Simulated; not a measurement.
# F6CdCr, LDA with spin-orbit coupling: a self-consistent calculation at fixed positions

Program: an electronic-structure code (development build), plane waves with its own PAW datasets. The cell is a known structure type with other elements put in, at an estimated volume. It was generated, and needn't be a real material.

## Input

Lengths are in Å, energies in eV and positions fractional. Keys for the starting density, mixing and convergence are left out.

```yaml
crystal:
  lattice:
    - [5.10265993, 0.0, 0.0]
    - [-2.55132946, 4.41903422, 0.0]
    - [-2.55132946, 1.47301174, 4.81806556]
  atoms:
    - { symbol: F, position: [0.25, 0.083, 0.751] }
    - { symbol: F, position: [0.917, 0.416, 0.751] }
    - { symbol: F, position: [0.584, 0.75, 0.751] }
    - { symbol: F, position: [0.75, 0.917, 0.249] }
    - { symbol: F, position: [0.083, 0.584, 0.249] }
    - { symbol: F, position: [0.416, 0.25, 0.249] }
    - { symbol: Cd, position: [0.5, 0.5, 0.5] }
    - { symbol: Cr, position: [0.0, 0.0, 0.0], spin: 3, spin_axis: [-0.45177, 0.26083, 0.85315] }
kpoints:
  mp_grid: { grid: [4, 4, 4], shift: [0.0, 0.0, 0.5] }
magnetization:
  noncollinear: true
  spin_orbit: true
scf:
  occupations: { method: fermi_dirac, width: 0.0218 }
hamiltonian:
  pseudopotentials: { kind: paw_fr }
  xc: lda
basis:
  ecutwfc: 420
```

## Result

- Free energy: -16204.5259 eV per cell, -2025.5657 eV per atom (its zero depends on the PAW datasets)
- Energy extrapolated to zero smearing: -16204.5201 eV per cell
- Valence electrons: 76
- k-points at the start of the run: 32
- Spin: spinor wavefunctions
- Total spin moment of the cell: about (0.3, -0.2, 2.0) μB

Electrons near each atom are the smooth valence density's integral over a sphere (radii in Å: F 0.96, Cd 1.40, Cr 1.40). The spheres may overlap, only waves up to 11 Å⁻¹ are summed, and the values aren't ionic charges. The spin moments are the program's own, under a smooth weight round each atom that overlaps its neighbours', so an atom can show some of a neighbour's spin and they needn't add up to the total.

| Atom | Electrons | Spin moment (x, y, z), μB |
|---|---|---|
| F 1 | 6.61 | 0.00, 0.00, 0.01 |
| F 2 | 6.61 | 0.00, 0.00, 0.01 |
| F 3 | 6.61 | 0.00, 0.00, 0.01 |
| F 4 | 6.61 | 0.00, 0.00, 0.01 |
| F 5 | 6.61 | 0.00, 0.00, 0.01 |
| F 6 | 6.61 | 0.00, 0.00, 0.01 |
| Cd 7 | 19.03 | -0.01, 0.01, -0.08 |
| Cr 8 | 12.98 | 0.29, -0.25, 2.12 |

Long-wave Fourier components of the smooth valence density, as its integral over the cell times exp(-iG·r), in electrons:

| h k l | d, Å | Re | Im |
|---|---|---|---|
| 0 0 1 | 4.818 | -5.07 | 0.00 |
| 0 1 0 | 4.226 | -5.08 | 0.00 |
| 1 0 0 | 4.226 | -5.08 | 0.00 |
| 1 -1 -1 | 4.226 | -5.08 | 0.00 |
| 0 1 1 | 3.770 | 25.3 | 0.00 |
| 1 0 -1 | 3.770 | 25.3 | 0.00 |
| 1 -1 0 | 3.770 | 25.3 | 0.00 |
| 1 0 1 | 2.797 | 21.4 | 0.00 |
| 0 1 -1 | 2.797 | 21.4 | 0.00 |
| 1 -1 -2 | 2.797 | 21.4 | 0.00 |
| 1 1 0 | 2.551 | 5.42 | 0.00 |
| 1 -2 -1 | 2.551 | 5.42 | 0.00 |
| 2 -1 -1 | 2.551 | 5.42 | 0.00 |
| 0 1 2 | 2.419 | -3.63 | 0.00 |

This state isn't known to be the ground state.
